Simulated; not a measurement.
# O10Sr2CsSc3, r2SCAN: a self-consistent calculation at fixed positions

Program: an electronic-structure code (development build), plane waves with its own PAW datasets. The cell is a known structure type with other elements put in, at an estimated volume. It was generated, and needn't be a real material.

## Input

Lengths are in Å, energies in eV and positions fractional. Keys for the starting density, mixing and convergence are left out.

```yaml
crystal:
  lattice:
    - [3.96964, 0.0, 0.0]
    - [0.0, 3.96964, 0.0]
    - [0.0, 0.0, 15.817373]
  atoms:
    - { symbol: O, position: [0.0, 0.5, 0.257] }
    - { symbol: O, position: [0.5, 0.0, 0.257] }
    - { symbol: O, position: [0.0, 0.5, 0.743] }
    - { symbol: O, position: [0.5, 0.0, 0.743] }
    - { symbol: Sr, position: [0.5, 0.5, 0.1442] }
    - { symbol: Sr, position: [0.5, 0.5, 0.8558] }
    - { symbol: O, position: [0.0, 0.0, 0.396] }
    - { symbol: O, position: [0.0, 0.0, 0.604] }
    - { symbol: Cs, position: [0.5, 0.5, 0.5] }
    - { symbol: Sc, position: [0.0, 0.0, 0.2832] }
    - { symbol: Sc, position: [0.0, 0.0, 0.7168] }
    - { symbol: O, position: [0.0, 0.0, 0.128] }
    - { symbol: O, position: [0.0, 0.0, 0.872] }
    - { symbol: O, position: [0.0, 0.5, 0.0] }
    - { symbol: O, position: [0.5, 0.0, 0.0] }
    - { symbol: Sc, position: [0.0, 0.0, 0.0] }
kpoints:
  mp_grid: { grid: [5, 5, 2], shift: [0.0, 0.0, 0.0] }
magnetization:
  spin_polarized: false
scf:
  occupations: { method: fermi_dirac, width: 0.1278 }
  lower_state_search: "off"
hamiltonian:
  pseudopotentials: { kind: paw }
  xc: r2scan
basis:
  ecutwfc: 500
```

## Result

- Free energy: -24913.1412 eV per cell, -1557.0713 eV per atom (its zero depends on the PAW datasets)
- Energy extrapolated to zero smearing: -24912.6189 eV per cell
- Valence electrons: 122
- k-points at the start of the run: 12
- Spin: not polarised

Electrons near each atom are the smooth valence density's integral over a sphere (radii in Å: O 0.95, Sr 1.40, Cs 1.40, Sc 1.40). The spheres may overlap, only waves up to 11 Å⁻¹ are summed, and the values aren't ionic charges.

| Atom | Electrons |
|---|---|
| O 1 | 5.60 |
| O 2 | 5.60 |
| O 3 | 5.60 |
| O 4 | 5.60 |
| Sr 5 | 7.99 |
| Sr 6 | 7.99 |
| O 7 | 5.55 |
| O 8 | 5.55 |
| Cs 9 | 6.67 |
| Sc 10 | 10.73 |
| Sc 11 | 10.73 |
| O 12 | 5.55 |
| O 13 | 5.55 |
| O 14 | 5.64 |
| O 15 | 5.64 |
| Sc 16 | 10.71 |

Long-wave Fourier components of the smooth valence density, as its integral over the cell times exp(-iG·r), in electrons:

| h k l | d, Å | Re | Im |
|---|---|---|---|
| 0 0 1 | 15.817 | 19.2 | 0.00 |
| 0 0 2 | 7.909 | -13.8 | 0.00 |
| 0 0 3 | 5.272 | 9.66 | 0.00 |
| 0 1 0 | 3.970 | 26.9 | 0.00 |
| 1 0 0 | 3.970 | 26.9 | 0.00 |
| 0 0 4 | 3.954 | 23.3 | 0.00 |
| 0 1 1 | 3.850 | 0.51 | 0.00 |
| 0 1 -1 | 3.850 | 0.51 | 0.00 |
| 1 0 1 | 3.850 | 0.51 | 0.00 |
| 1 0 -1 | 3.850 | 0.51 | 0.00 |
| 0 1 2 | 3.548 | -5.05 | 0.00 |
| 0 1 -2 | 3.548 | -5.05 | 0.00 |
| 1 0 2 | 3.548 | -5.05 | 0.00 |
| 1 0 -2 | 3.548 | -5.05 | 0.00 |

This state isn't known to be the ground state.
